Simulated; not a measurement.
# Fe12Si4, a composed functional: a self-consistent calculation at fixed positions

Program: an electronic-structure code (development build), plane waves with its own PAW datasets. The cell is a known structure type with other elements put in, at an estimated volume. It was generated, and needn't be a real material.

## Input

Lengths are in Å, energies in eV and positions fractional. Keys for the starting density, mixing and convergence are left out.

```yaml
crystal:
  lattice:
    - [5.354895, 0.0, 0.0]
    - [0.0, 7.134038, 0.0]
    - [0.0, 0.0, 4.763709]
  atoms:
    - { symbol: Fe, position: [0.19054, 0.05722, 0.33137] }
    - { symbol: Fe, position: [0.30946, 0.94278, 0.83137] }
    - { symbol: Fe, position: [0.69054, 0.44278, 0.16863] }
    - { symbol: Fe, position: [0.80946, 0.55722, 0.66863] }
    - { symbol: Fe, position: [0.80946, 0.94278, 0.66863] }
    - { symbol: Fe, position: [0.69054, 0.05722, 0.16863] }
    - { symbol: Fe, position: [0.30946, 0.55722, 0.83137] }
    - { symbol: Fe, position: [0.19054, 0.44278, 0.33137] }
    - { symbol: Fe, position: [0.03453, 0.25, 0.83714] }
    - { symbol: Fe, position: [0.46547, 0.75, 0.33714] }
    - { symbol: Fe, position: [0.53453, 0.25, 0.66286] }
    - { symbol: Fe, position: [0.96547, 0.75, 0.16286] }
    - { symbol: Si, position: [0.90599, 0.25, 0.44807] }
    - { symbol: Si, position: [0.59401, 0.75, 0.94807] }
    - { symbol: Si, position: [0.40599, 0.25, 0.05193] }
    - { symbol: Si, position: [0.09401, 0.75, 0.55193] }
kpoints:
  mp_grid: { grid: [4, 3, 4], shift: [0.5, 0.0, 0.0] }
magnetization:
  spin_polarized: false
scf:
  occupations: { method: fermi_dirac }
  lower_state_search: "off"
hamiltonian:
  pseudopotentials: { kind: paw }
  xc:
    exchange: { pbe: { weight: 1.0, kappa: 0.875, mu: 0.1709 } }
    correlation: { pbe: { weight: 1.0, beta: 0.0618 } }
basis:
  ecutwfc: 420
```

## Result

- Free energy: -56077.9333 eV per cell, -3504.8708 eV per atom (its zero depends on the PAW datasets)
- Energy extrapolated to zero smearing: -56077.4147 eV per cell
- Valence electrons: 208
- k-points at the start of the run: 12
- Spin: not polarised

Electrons near each atom are the smooth valence density's integral over a sphere (radii in Å: Fe 1.40, Si 1.40). The spheres may overlap, only waves up to 11 Å⁻¹ are summed, and the values aren't ionic charges.

| Atom | Electrons |
|---|---|
| Fe 1 | 16.15 |
| Fe 2 | 16.15 |
| Fe 3 | 16.15 |
| Fe 4 | 16.15 |
| Fe 5 | 16.15 |
| Fe 6 | 16.15 |
| Fe 7 | 16.15 |
| Fe 8 | 16.15 |
| Fe 9 | 16.15 |
| Fe 10 | 16.15 |
| Fe 11 | 16.15 |
| Fe 12 | 16.15 |
| Si 13 | 5.08 |
| Si 14 | 5.08 |
| Si 15 | 5.08 |
| Si 16 | 5.08 |

Long-wave Fourier components of the smooth valence density, as its integral over the cell times exp(-iG·r), in electrons:

| h k l | d, Å | Re | Im |
|---|---|---|---|
| 0 1 1 | 3.962 | 10.0 | 0.00 |
| 0 1 -1 | 3.962 | -10.0 | 0.00 |
| 0 2 0 | 3.567 | 18.5 | 0.00 |
| 1 0 1 | 3.559 | 2.19 | 0.00 |
| 1 0 -1 | 3.559 | 2.19 | 0.00 |
| 1 1 1 | 3.185 | 7.11 | 0.00 |
| 1 1 -1 | 3.185 | 7.11 | 0.00 |
| 1 -1 1 | 3.185 | -7.11 | 0.00 |
| 1 -1 -1 | 3.185 | -7.11 | 0.00 |
| 2 0 0 | 2.677 | -22.4 | 0.00 |
| 1 2 1 | 2.519 | -29.6 | 0.00 |
| 1 2 -1 | 2.519 | -29.6 | 0.00 |
| 1 -2 1 | 2.519 | -29.6 | 0.00 |
| 1 -2 -1 | 2.519 | -29.6 | 0.00 |

This state isn't known to be the ground state.
